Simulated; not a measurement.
# Zn2CaSb2, a composed functional: a self-consistent calculation at fixed positions

Program: an electronic-structure code (development build), plane waves with its own PAW datasets. The cell is a known structure type with other elements put in, then strained and with its atoms displaced. It was generated, and needn't be a real material.

## Input

Lengths are in Å, energies in eV and positions fractional. Keys for the starting density, mixing and convergence are left out.

```yaml
crystal:
  lattice:
    - [2.248431, 3.885103, 0.062334]
    - [-2.272673, 3.899099, 0.048175]
    - [0.024277, 0.1094, 7.770105]
  atoms:
    - { symbol: Zn, position: [0.375474, 0.29286, 0.642716] }
    - { symbol: Zn, position: [0.630895, 0.650691, 0.38157] }
    - { symbol: Ca, position: [0.016244, 0.97386, 0.007818] }
    - { symbol: Sb, position: [0.309626, 0.375703, 0.283119] }
    - { symbol: Sb, position: [0.65286, 0.675779, 0.739018] }
kpoints:
  mp_grid: { grid: [3, 3, 1], shift: [0, 0, 0] }
magnetization:
  spin_polarized: false
scf:
  occupations: { method: fermi_dirac }
hamiltonian:
  pseudopotentials: { kind: paw }
  xc: { preset: r2scan0, exx: 0.396 }
basis:
  ecutwfc: 500
```

## Result

The hybrid ran on the mesh above. Its free energy and density were then corrected to a 5×5×3 mesh, by adding the change that an r2SCAN run showed between the two meshes.

- Free energy: -21469.1691 eV per cell, -4293.8338 eV per atom (its zero depends on the PAW datasets)
- Valence electrons: 64
- k-points at the start of the run: 5
- Spin: not polarised

Electrons near each atom are the smooth valence density's integral over a sphere (radii in Å: Zn 1.40, Ca 1.40, Sb 1.40). The spheres may overlap, only waves up to 11 Å⁻¹ are summed, and the values aren't ionic charges.

| Atom | Electrons |
|---|---|
| Zn 1 | 11.12 |
| Zn 2 | 11.15 |
| Ca 3 | 8.25 |
| Sb 4 | 13.30 |
| Sb 5 | 13.30 |

Long-wave Fourier components of the smooth valence density, as its integral over the cell times exp(-iG·r), in electrons:

| h k l | d, Å | Re | Im |
|---|---|---|---|
| 0 0 1 | 7.768 | -10.3 | 0.98 |
| 0 1 0 | 3.920 | -14.1 | 1.75 |
| 1 0 0 | 3.898 | -16.8 | -1.65 |
| 1 1 0 | 3.891 | -9.30 | -0.18 |
| 0 0 2 | 3.884 | -15.3 | 2.44 |
| 1 1 1 | 3.519 | 17.2 | -2.76 |
| 1 0 1 | 3.512 | 7.94 | -3.49 |
| 0 1 1 | 3.512 | 9.26 | 5.83 |
| 0 1 -1 | 3.487 | 17.2 | -1.98 |
| 1 0 -1 | 3.457 | 23.5 | 3.08 |
| 1 1 -1 | 3.440 | 5.69 | 4.12 |
| 1 1 2 | 2.788 | 23.6 | -0.62 |
| 1 0 2 | 2.779 | 6.03 | 0.59 |
| 0 1 2 | 2.771 | 3.59 | -3.92 |

This state isn't known to be the ground state.
